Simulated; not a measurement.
# Bi2Ag2K4, PBE: a self-consistent calculation at fixed positions

Program: an electronic-structure code (development build), plane waves with its own PAW datasets. The cell is strained, with displaced atoms. It was generated, and needn't be a real material.

## Input

Lengths are in Å, energies in eV and positions fractional. Keys for the starting density, mixing and convergence are left out.

```yaml
crystal:
  lattice:
    - [5.059053, 3.982337, -0.020973]
    - [5.300862, -4.287052, 0.106501]
    - [-0.051268, 0.09629, -6.102356]
  atoms:
    - { symbol: Bi, position: [0.22913, 0.779026, 0.72899] }
    - { symbol: Bi, position: [0.787978, 0.20337, 0.22607] }
    - { symbol: Ag, position: [0.500875, 0.48881, 0.058591] }
    - { symbol: Ag, position: [0.489615, 0.499556, 0.47406] }
    - { symbol: K, position: [0.695523, 0.005574, 0.728391] }
    - { symbol: K, position: [0.325401, 0.031583, 0.249764] }
    - { symbol: K, position: [0.941561, 0.67478, 0.245854] }
    - { symbol: K, position: [0.017699, 0.33073, 0.781848] }
kpoints:
  mp_grid: { grid: [3, 3, 3], shift: [0.5, 0.0, 0.5] }
magnetization:
  spin_polarized: false
scf:
  occupations: { method: fermi_dirac }
  lower_state_search: "off"
hamiltonian:
  pseudopotentials: { kind: paw }
  xc: pbe
basis:
  ecutwfc: 420
```

## Result

- Free energy: -46127.1293 eV per cell, -5765.8912 eV per atom (its zero depends on the PAW datasets)
- Energy extrapolated to zero smearing: -46127.1288 eV per cell
- Valence electrons: 104
- k-points at the start of the run: 14
- Spin: not polarised

Electrons near each atom are the smooth valence density's integral over a sphere (radii in Å: Bi 1.40, Ag 1.40, K 1.40). The spheres may overlap, only waves up to 11 Å⁻¹ are summed, and the values aren't ionic charges.

| Atom | Electrons |
|---|---|
| Bi 1 | 12.95 |
| Bi 2 | 13.05 |
| Ag 3 | 18.12 |
| Ag 4 | 18.12 |
| K 5 | 7.87 |
| K 6 | 7.86 |
| K 7 | 7.85 |
| K 8 | 7.86 |

Long-wave Fourier components of the smooth valence density, as the integral over the cell of the density times exp(-iG·r), in electrons:

| h k l | d, Å | Re | Im |
|---|---|---|---|
| 0 1 0 | 6.644 | -20.5 | -2.58 |
| 1 0 0 | 6.277 | -21.0 | 0.99 |
| 0 0 1 | 6.100 | -0.01 | -9.10 |
| 1 1 0 | 5.173 | 40.8 | 2.39 |
| 0 1 -1 | 4.572 | 11.0 | -12.0 |
| 0 1 1 | 4.418 | -11.7 | 1.94 |
| 1 0 1 | 4.405 | 15.1 | 11.2 |
| 1 0 -1 | 4.345 | -9.50 | -4.84 |
| 1 -1 0 | 4.128 | 3.78 | 1.28 |
| 1 1 -1 | 3.975 | -1.13 | 3.00 |
| 1 1 1 | 3.916 | -1.21 | -6.26 |
| 1 -1 1 | 3.468 | -15.2 | -10.7 |
| 1 -1 -1 | 3.371 | 13.0 | 9.31 |
| 0 2 0 | 3.322 | 15.9 | -2.07 |

This state isn't known to be the ground state.
